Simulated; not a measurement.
# HCl, r2SCAN: a self-consistent calculation at fixed positions

Program: an electronic-structure code (development build), plane waves with its own PAW datasets. The cell matches entry 1010388 of the Crystallography Open Database, at 1.028 times its volume per atom.

## Input

Lengths are in Å, energies in eV and positions fractional. Keys for the starting density, mixing and convergence are left out.

```yaml
crystal:
  lattice:
    - [-2.538158, 2.699631, 0.0]
    - [2.538158, 0.0, 2.881289]
    - [2.538158, 2.699631, 0.0]
  atoms:
    - { symbol: H, position: [0.0, 0.0, 0.0] }
    - { symbol: Cl, position: [0.5, 0.0, 0.5] }
kpoints:
  mp_grid: { grid: [6, 6, 6], shift: [0.5, 0.5, 0.5] }
magnetization:
  spin_polarized: false
scf:
  occupations: { method: fermi_dirac }
  lower_state_search: "off"
hamiltonian:
  pseudopotentials: { kind: paw }
  xc: r2scan
basis:
  ecutwfc: 500
```

## Result

- Free energy: -1097.2389 eV per cell, -548.6195 eV per atom (its zero depends on the PAW datasets)
- Energy extrapolated to zero smearing: -1097.2351 eV per cell
- Valence electrons: 8
- k-points at the start of the run: 42
- Spin: not polarised

Electrons near each atom are the smooth valence density's integral over a sphere (radii in Å: H 0.66, Cl 1.28). The spheres may overlap, only waves up to 11 Å⁻¹ are summed, and the values aren't ionic charges.

| Atom | Electrons |
|---|---|
| H 1 | 0.28 |
| Cl 2 | 5.96 |

Long-wave Fourier components of the smooth valence density, as its integral over the cell times exp(-iG·r), in electrons:

| h k l | d, Å | Re | Im |
|---|---|---|---|
| 0 0 1 | 3.112 | -3.21 | 0.00 |
| 0 1 1 | 3.112 | -3.21 | 0.00 |
| 1 0 0 | 3.112 | -3.21 | 0.00 |
| 1 -1 0 | 3.112 | -3.21 | 0.00 |
| 0 1 0 | 2.881 | 3.56 | 0.00 |
| 1 0 1 | 2.700 | 3.21 | 0.00 |
| 1 -1 -1 | 2.538 | 2.89 | 0.00 |
| 1 1 1 | 1.970 | 1.45 | 0.00 |
| 1 -1 1 | 1.970 | 1.45 | 0.00 |
| 1 0 -1 | 1.905 | 1.30 | 0.00 |
| 1 -2 -1 | 1.905 | 1.30 | 0.00 |
| 2 -1 0 | 1.849 | 1.17 | 0.00 |
| 0 1 2 | 1.849 | 1.17 | 0.00 |
| 0 1 -1 | 1.705 | -0.48 | 0.00 |

This state isn't known to be the ground state.
